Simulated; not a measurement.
# SbTa, PBE: a self-consistent calculation at fixed positions

Program: an electronic-structure code (development build), plane waves with its own PAW datasets. The cell is a known structure type with other elements put in, at an estimated volume, with no exact symmetry. It was generated, and needn't be a real material.

## Input

Lengths are in Å, energies in eV and positions fractional. Keys for the starting density, mixing and convergence are left out.

```yaml
crystal:
  lattice:
    - [3.56498114, -0.07941422, -0.11601291]
    - [-0.07941422, 3.66356349, -0.09957952]
    - [-0.11601291, -0.09957952, 3.50578717]
  atoms:
    - { symbol: Sb, position: [0.993143, 0.99948, 0.990336] }
    - { symbol: Ta, position: [0.497318, 0.496641, 0.541809] }
kpoints:
  mp_grid: { grid: [5, 5, 5], shift: [0.0, 0.5, 0.0] }
magnetization:
  spin_polarized: false
scf:
  occupations: { method: cold, width: 0.0579 }
hamiltonian:
  pseudopotentials: { kind: paw }
  xc: pbe
basis:
  ecutwfc: 420
```

## Result

- Free energy: -16415.9844 eV per cell, -8207.9922 eV per atom (its zero depends on the PAW datasets)
- Energy extrapolated to zero smearing: -16415.9839 eV per cell
- Valence electrons: 28
- k-points at the start of the run: 63
- Spin: not polarised

Electrons near each atom are the smooth valence density's integral over a sphere (radii in Å: Sb 1.40, Ta 1.40). The spheres may overlap, only waves up to 11 Å⁻¹ are summed, and the values aren't ionic charges.

| Atom | Electrons |
|---|---|
| Sb 1 | 13.19 |
| Ta 2 | 10.91 |

Long-wave Fourier components of the smooth valence density, as its integral over the cell times exp(-iG·r), in electrons:

| h k l | d, Å | Re | Im |
|---|---|---|---|
| 0 1 0 | 3.656 | 2.32 | -0.14 |
| 1 0 0 | 3.556 | 2.32 | 0.31 |
| 0 0 1 | 3.496 | 2.59 | 2.63 |
| 1 -1 0 | 2.611 | 13.2 | 0.28 |
| 0 1 -1 | 2.603 | 13.0 | 1.08 |
| 1 0 -1 | 2.582 | 12.8 | 1.34 |
| 1 1 0 | 2.492 | 12.4 | 0.52 |
| 0 1 1 | 2.457 | 12.1 | -0.71 |
| 1 0 1 | 2.413 | 11.8 | -0.42 |
| 1 1 -1 | 2.118 | 2.60 | -1.21 |
| 1 -1 -1 | 2.100 | 2.55 | -1.08 |
| 1 -1 1 | 2.084 | 2.51 | 1.58 |
| 1 1 1 | 1.951 | 2.47 | 1.30 |
| 0 2 0 | 1.828 | 8.10 | 0.17 |

This state isn't known to be the ground state.
